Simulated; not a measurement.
# W4Mg4, r2SCAN +U: a self-consistent calculation at fixed positions

Program: an electronic-structure code (development build), plane waves with its own PAW datasets. The cell is strained, with displaced atoms. It was generated, and needn't be a real material.

## Input

Lengths are in Å, energies in eV and positions fractional. Keys for the starting density, mixing and convergence are left out.

```yaml
crystal:
  lattice:
    - [9.129101, -0.106382, 0.037592]
    - [-0.064329, 5.708912, -0.007305]
    - [0.047401, -0.006672, 4.918288]
  atoms:
    - { symbol: W, position: [0.98444, 0.143604, 0.217086] }
    - { symbol: W, position: [0.488724, 0.202062, 0.183513] }
    - { symbol: W, position: [0.017391, 0.81001, 0.76544] }
    - { symbol: W, position: [0.489732, 0.826678, 0.737678] }
    - { symbol: Mg, position: [0.223974, 0.630986, 0.30898] }
    - { symbol: Mg, position: [0.769442, 0.697064, 0.286611] }
    - { symbol: Mg, position: [0.268188, 0.309425, 0.760301] }
    - { symbol: Mg, position: [0.729141, 0.293292, 0.773003] }
kpoints:
  mp_grid: { grid: [2, 3, 4], shift: [0.0, 0.0, 0.0] }
magnetization:
  spin_polarized: false
scf:
  occupations: { method: fermi_dirac }
  lower_state_search: "off"
hamiltonian:
  pseudopotentials: { kind: paw }
  xc: r2scan
  hubbard:
    projectors: all-electron-ortho-atomic
    sites: [{ species: W, l: d, u_eff: 3.01 }]
basis:
  ecutwfc: 500
```

## Result

- Free energy: -49261.6598 eV per cell, -6157.7075 eV per atom (its zero depends on the PAW datasets)
- Energy extrapolated to zero smearing: -49261.5716 eV per cell
- Valence electrons: 96
- k-points at the start of the run: 14
- Spin: not polarised

Electrons near each atom are the smooth valence density's integral over a sphere (radii in Å: W 1.40, Mg 1.40). The spheres may overlap, only waves up to 11 Å⁻¹ are summed, and the values aren't ionic charges.

| Atom | Electrons |
|---|---|
| W 1 | 11.82 |
| W 2 | 11.84 |
| W 3 | 11.86 |
| W 4 | 11.81 |
| Mg 5 | 8.69 |
| Mg 6 | 8.63 |
| Mg 7 | 8.71 |
| Mg 8 | 8.65 |

Eigenvalues of the Hubbard occupation matrices (for one spin):

- W 1 5d: 0.11 0.23 0.34 0.85 0.91
- W 2 5d: 0.10 0.14 0.51 0.86 0.88
- W 3 5d: 0.09 0.18 0.52 0.82 0.89
- W 4 5d: 0.06 0.11 0.59 0.83 0.88

Long-wave Fourier components of the smooth valence density, as its integral over the cell times exp(-iG·r), in electrons:

| h k l | d, Å | Re | Im |
|---|---|---|---|
| 1 0 0 | 9.127 | 0.27 | -1.89 |
| 0 1 0 | 5.708 | 5.82 | -1.01 |
| 0 0 1 | 4.918 | 3.64 | 1.82 |
| 1 -1 0 | 4.890 | 1.58 | -2.83 |
| 1 1 0 | 4.790 | 2.03 | 9.65 |
| 2 0 0 | 4.563 | 8.82 | 1.65 |
| 1 0 1 | 4.354 | 1.33 | -3.27 |
| 1 0 -1 | 4.305 | -3.71 | 6.38 |
| 0 1 -1 | 3.730 | 8.20 | -12.2 |
| 0 1 1 | 3.721 | 0.42 | -8.01 |
| 2 -1 0 | 3.605 | 24.1 | -0.14 |
| 2 1 0 | 3.525 | 29.7 | 4.52 |
| 1 -1 1 | 3.484 | 2.94 | -9.49 |
| 1 -1 -1 | 3.451 | -1.01 | 0.84 |

This state isn't known to be the ground state.
